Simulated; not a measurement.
# MnCl2, HSE06: a self-consistent calculation at fixed positions

Program: an electronic-structure code (development build), plane waves with its own PAW datasets. The cell matches entry 9009130 of the Crystallography Open Database, at 1.018 times its volume per atom.

## Input

Lengths are in Å, energies in eV and positions fractional. Keys for the starting density, mixing and convergence are left out.

```yaml
crystal:
  lattice:
    - [3.708636, 0.0, 0.0]
    - [-1.854318, 3.211774, 0.0]
    - [0.0, -2.141179, 5.859092]
  atoms:
    - { symbol: Mn, position: [0.0, 0.0, 0.0], spin: 4.5 }
    - { symbol: Cl, position: [0.25, 0.5, 0.75] }
    - { symbol: Cl, position: [0.75, 0.5, 0.25] }
kpoints:
  mp_grid: { grid: [3, 4, 2], shift: [0, 0, 0] }
magnetization:
  spin_polarized: true
scf:
  occupations: { method: fermi_dirac }
hamiltonian:
  pseudopotentials: { kind: paw }
  xc: hse06
basis:
  ecutwfc: 420
```

## Result

The hybrid ran on the mesh above. Its free energy and density were then corrected to a 6×6×3 mesh, by adding the change that a PBE run showed between the two meshes.

- Free energy: -6062.9597 eV per cell, -2020.9866 eV per atom (its zero depends on the PAW datasets)
- Valence electrons: 29
- Spin: collinear
- Total spin moment of the cell: about 5.0 μB

Electrons near each atom are the smooth valence density's integral over a sphere (radii in Å: Mn 1.40, Cl 1.28). The spheres may overlap, only waves up to 11 Å⁻¹ are summed, and the values aren't ionic charges. The spin moments are the program's own, from other spheres that don't overlap.

| Atom | Electrons | Spin moment, μB |
|---|---|---|
| Mn 1 | 13.74 | 4.55 |
| Cl 2 | 6.25 | 0.08 |
| Cl 3 | 6.25 | 0.08 |

Long-wave Fourier components of the smooth valence density, as its integral over the cell times exp(-iG·r), in electrons:

| h k l | d, Å | Re | Im |
|---|---|---|---|
| 0 0 1 | 5.859 | 13.2 | 0.00 |
| 0 1 -1 | 3.159 | 10.5 | 0.00 |
| 1 0 0 | 3.159 | 10.5 | 0.00 |
| 1 -1 0 | 3.159 | 10.5 | 0.00 |
| 0 1 0 | 3.017 | 3.21 | 0.00 |
| 1 0 -1 | 3.017 | 3.21 | 0.00 |
| 1 -1 1 | 3.017 | 3.21 | 0.00 |
| 0 0 2 | 2.929 | 3.40 | 0.00 |
| 1 0 1 | 2.593 | 14.9 | 0.00 |
| 1 -1 -1 | 2.593 | 14.9 | 0.00 |
| 0 1 -2 | 2.593 | 14.9 | 0.00 |
| 1 0 -2 | 2.371 | 8.70 | 0.00 |
| 1 -1 2 | 2.371 | 8.71 | 0.00 |
| 0 1 1 | 2.371 | 8.71 | 0.00 |

This state isn't known to be the ground state.
